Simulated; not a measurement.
# GeCu2Se4Cd, r2SCAN: a self-consistent calculation at fixed positions

Program: an electronic-structure code (development build), plane waves with its own PAW datasets. The cell is a slab in vacuum. It was generated, and needn't be a real material.

## Input

Lengths are in Å, energies in eV and positions fractional. Keys for the starting density, mixing and convergence are left out.

```yaml
crystal:
  lattice:
    - [5.860897, 0.0, 0.0]
    - [2.713878, -10.385066, 0.0]
    - [0.0, 0.0, 19.40329345]
  atoms:
    - { symbol: Ge, position: [0.606096, 0.786351, 0.50306912] }
    - { symbol: Cu, position: [0.782626, 0.429787, 0.46693484], spin: 1.0 }
    - { symbol: Cu, position: [0.430476, 0.17074, 0.54752359], spin: 1.0 }
    - { symbol: Se, position: [0.469704, 0.591776, 0.47863556] }
    - { symbol: Se, position: [0.281602, 0.968112, 0.5345439] }
    - { symbol: Se, position: [0.040196, 0.342352, 0.56193004] }
    - { symbol: Se, position: [0.602304, 0.246012, 0.44539865] }
    - { symbol: Cd, position: [0.969623, 0.038012, 0.43806996] }
kpoints:
  mp_grid: { grid: [3, 2, 1], shift: [0.0, 0.0, 0.0] }
magnetization:
  spin_polarized: true
scf:
  occupations: { method: gaussian, width: 0.0201 }
hamiltonian:
  pseudopotentials: { kind: paw }
  xc: r2scan
efield:
  axis: 3
  dipole_correction: true
basis:
  ecutwfc: 500
```

## Result

- Free energy: -47742.9144 eV per cell, -5967.8643 eV per atom (its zero depends on the PAW datasets)
- Energy extrapolated to zero smearing: -47742.9135 eV per cell
- Valence electrons: 136
- k-points at the start of the run: 4
- Spin: collinear
- Total spin moment of the cell: about 2.0 μB

Electrons near each atom are the smooth valence density's integral over a sphere (radii in Å: Ge 1.40, Cu 1.40, Se 1.40, Cd 1.40). The spheres may overlap, only waves up to 11 Å⁻¹ are summed, and the values aren't ionic charges. The spin moments are the program's own, from other spheres that don't overlap.

| Atom | Electrons | Spin moment, μB |
|---|---|---|
| Ge 1 | 12.63 | 0.01 |
| Cu 2 | 18.51 | 0.27 |
| Cu 3 | 18.20 | 0.24 |
| Se 4 | 15.04 | 0.05 |
| Se 5 | 15.04 | 0.03 |
| Se 6 | 14.78 | 0.53 |
| Se 7 | 14.91 | 0.17 |
| Cd 8 | 18.57 | 0.00 |

Long-wave Fourier components of the smooth valence density, as its integral over the cell times exp(-iG·r), in electrons:

| h k l | d, Å | Re | Im |
|---|---|---|---|
| 0 0 1 | 19.403 | -129 | -3.54 |
| 0 1 0 | 10.385 | 7.64 | -32.5 |
| 0 0 2 | 9.702 | 111 | 6.46 |
| 0 1 1 | 9.156 | -5.23 | 30.0 |
| 0 1 -1 | 9.156 | -7.86 | 28.5 |
| 0 1 2 | 7.089 | 1.10 | -22.9 |
| 0 1 -2 | 7.089 | 5.93 | -17.9 |
| 0 0 3 | 6.468 | -83.5 | -8.34 |
| 1 0 0 | 5.670 | -19.1 | 8.87 |
| 1 1 0 | 5.609 | 8.94 | -32.5 |
| 0 1 3 | 5.490 | 3.89 | 13.7 |
| 0 1 -3 | 5.490 | -2.35 | 2.05 |
| 1 0 1 | 5.443 | 33.3 | -10.2 |
| 1 0 -1 | 5.443 | 6.16 | -7.09 |

This state isn't known to be the ground state.
